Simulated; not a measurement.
# Bi2As2O8, PBE: a self-consistent calculation at fixed positions

Program: an electronic-structure code (development build), plane waves with its own PAW datasets. The cell is a slab in vacuum. It was generated, and needn't be a real material.

## Input

Lengths are in Å, energies in eV and positions fractional. Keys for the starting density, mixing and convergence are left out.

```yaml
crystal:
  lattice:
    - [5.215078, 0.0, 0.0]
    - [-2.193139, 6.539559, 0.0]
    - [0.0, 0.0, 19.44543033]
  atoms:
    - { symbol: Bi, position: [0.520753, 0.046688, 0.41100247] }
    - { symbol: Bi, position: [0.388962, 0.794057, 0.58899753] }
    - { symbol: As, position: [0.110997, 0.212834, 0.52695253] }
    - { symbol: As, position: [0.799874, 0.63337, 0.46967266] }
    - { symbol: O, position: [0.26464, 0.129353, 0.58329266] }
    - { symbol: O, position: [0.617179, 0.564456, 0.54128461] }
    - { symbol: O, position: [0.789702, 0.024918, 0.51183174] }
    - { symbol: O, position: [0.856003, 0.412423, 0.43610786] }
    - { symbol: O, position: [0.634334, 0.712171, 0.4126874] }
    - { symbol: O, position: [0.278093, 0.273353, 0.45916102] }
    - { symbol: O, position: [0.102514, 0.814066, 0.48698739] }
    - { symbol: O, position: [0.041369, 0.409248, 0.56016679] }
kpoints:
  mp_grid: { grid: [4, 3, 1], shift: [0.5, 0.5, 0.0] }
magnetization:
  spin_polarized: false
scf:
  occupations: { method: fermi_dirac }
hamiltonian:
  pseudopotentials: { kind: paw }
  xc: pbe
basis:
  ecutwfc: 420
efield:
  axis: 3
  dipole_correction: true
  amplitude: 0.135
```

## Result

- Free energy: -39033.9410 eV per cell, -3252.8284 eV per atom (its zero depends on the PAW datasets)
- Energy extrapolated to zero smearing: -39033.9361 eV per cell
- Valence electrons: 108
- k-points at the start of the run: 6
- Spin: not polarised

Electrons near each atom are the smooth valence density's integral over a sphere (radii in Å: Bi 1.40, As 1.40, O 0.95). The spheres may overlap, only waves up to 11 Å⁻¹ are summed, and the values aren't ionic charges.

| Atom | Electrons |
|---|---|
| Bi 1 | 12.37 |
| Bi 2 | 12.35 |
| As 3 | 17.71 |
| As 4 | 16.90 |
| O 5 | 5.85 |
| O 6 | 5.71 |
| O 7 | 5.64 |
| O 8 | 5.62 |
| O 9 | 5.81 |
| O 10 | 5.86 |
| O 11 | 5.70 |
| O 12 | 5.74 |

Long-wave Fourier components of the smooth valence density, as its integral over the cell times exp(-iG·r), in electrons:

| h k l | d, Å | Re | Im |
|---|---|---|---|
| 0 0 1 | 19.445 | -98.9 | -0.63 |
| 0 0 2 | 9.723 | 74.6 | 0.99 |
| 0 1 0 | 6.540 | 3.82 | 1.36 |
| 0 0 3 | 6.482 | -43.5 | -0.95 |
| 0 1 1 | 6.198 | -2.65 | -0.65 |
| 0 1 -1 | 6.198 | -1.73 | -0.15 |
| 0 1 2 | 5.426 | -2.03 | -2.06 |
| 0 1 -2 | 5.426 | -1.56 | -1.84 |
| 1 0 0 | 4.944 | -1.09 | -0.06 |
| 0 0 4 | 4.861 | 14.6 | 0.56 |
| 1 0 1 | 4.792 | 10.3 | 2.79 |
| 1 0 -1 | 4.792 | -14.0 | -4.09 |
| 1 -1 0 | 4.734 | 5.52 | -0.12 |
| 0 1 3 | 4.604 | 8.45 | 5.66 |

This state isn't known to be the ground state.
